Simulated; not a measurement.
# Ag2O2, r2SCAN0: a self-consistent calculation at fixed positions

Program: an electronic-structure code (development build), plane waves with its own PAW datasets. The cell is a known structure type with other elements put in, at an estimated volume. It was generated, and needn't be a real material.

## Input

Lengths are in Å, energies in eV and positions fractional. Keys for the starting density, mixing and convergence are left out.

```yaml
crystal:
  lattice:
    - [1.722262, 2.983044, 0.0]
    - [-1.722262, 2.983044, 0.0]
    - [0.0, 0.0, 5.562586]
  atoms:
    - { symbol: Ag, position: [0.3333, 0.3334, 0.0] }
    - { symbol: Ag, position: [0.6666, 0.6667, 0.5] }
    - { symbol: O, position: [0.3333, 0.3334, 0.375] }
    - { symbol: O, position: [0.6666, 0.6667, 0.875] }
kpoints:
  mp_grid: { grid: [4, 4, 2], shift: [0, 0, 0] }
magnetization:
  spin_polarized: false
scf:
  occupations: { method: gaussian, width: 0.0288 }
hamiltonian:
  pseudopotentials: { kind: paw }
  xc: r2scan0
basis:
  ecutwfc: 500
```

## Result

The hybrid ran on the mesh above. Its free energy and density were then corrected to a 6×6×3 mesh, by adding the change that an r2SCAN run showed between the two meshes.

- Free energy: -16335.2786 eV per cell, -4083.8196 eV per atom (its zero depends on the PAW datasets)
- Valence electrons: 50
- k-points at the start of the run: 14
- Spin: not polarised

Electrons near each atom are the smooth valence density's integral over a sphere (radii in Å: Ag 1.40, O 0.95). The spheres may overlap, only waves up to 11 Å⁻¹ are summed, and the values aren't ionic charges.

| Atom | Electrons |
|---|---|
| Ag 1 | 18.24 |
| Ag 2 | 18.24 |
| O 3 | 5.63 |
| O 4 | 5.63 |

Long-wave Fourier components of the smooth valence density, as its integral over the cell times exp(-iG·r), in electrons:

| h k l | d, Å | Re | Im |
|---|---|---|---|
| 0 1 0 | 2.983 | -17.0 | 0.01 |
| 1 0 0 | 2.983 | -17.0 | -0.01 |
| 1 1 0 | 2.983 | -17.0 | 0.00 |
| 0 0 2 | 2.781 | 23.8 | 8.47 |
| 0 1 1 | 2.629 | -4.95 | -14.8 |
| 0 1 -1 | 2.629 | 4.94 | -14.8 |
| 1 0 1 | 2.629 | -4.94 | -14.8 |
| 1 0 -1 | 2.629 | 4.95 | -14.8 |
| 1 1 1 | 2.629 | 4.97 | 14.8 |
| 1 1 -1 | 2.629 | -4.97 | 14.8 |
| 0 1 2 | 2.034 | -8.64 | -3.02 |
| 0 1 -2 | 2.034 | -8.64 | 3.03 |
| 1 0 2 | 2.034 | -8.64 | -3.03 |
| 1 0 -2 | 2.034 | -8.64 | 3.02 |

This state isn't known to be the ground state.
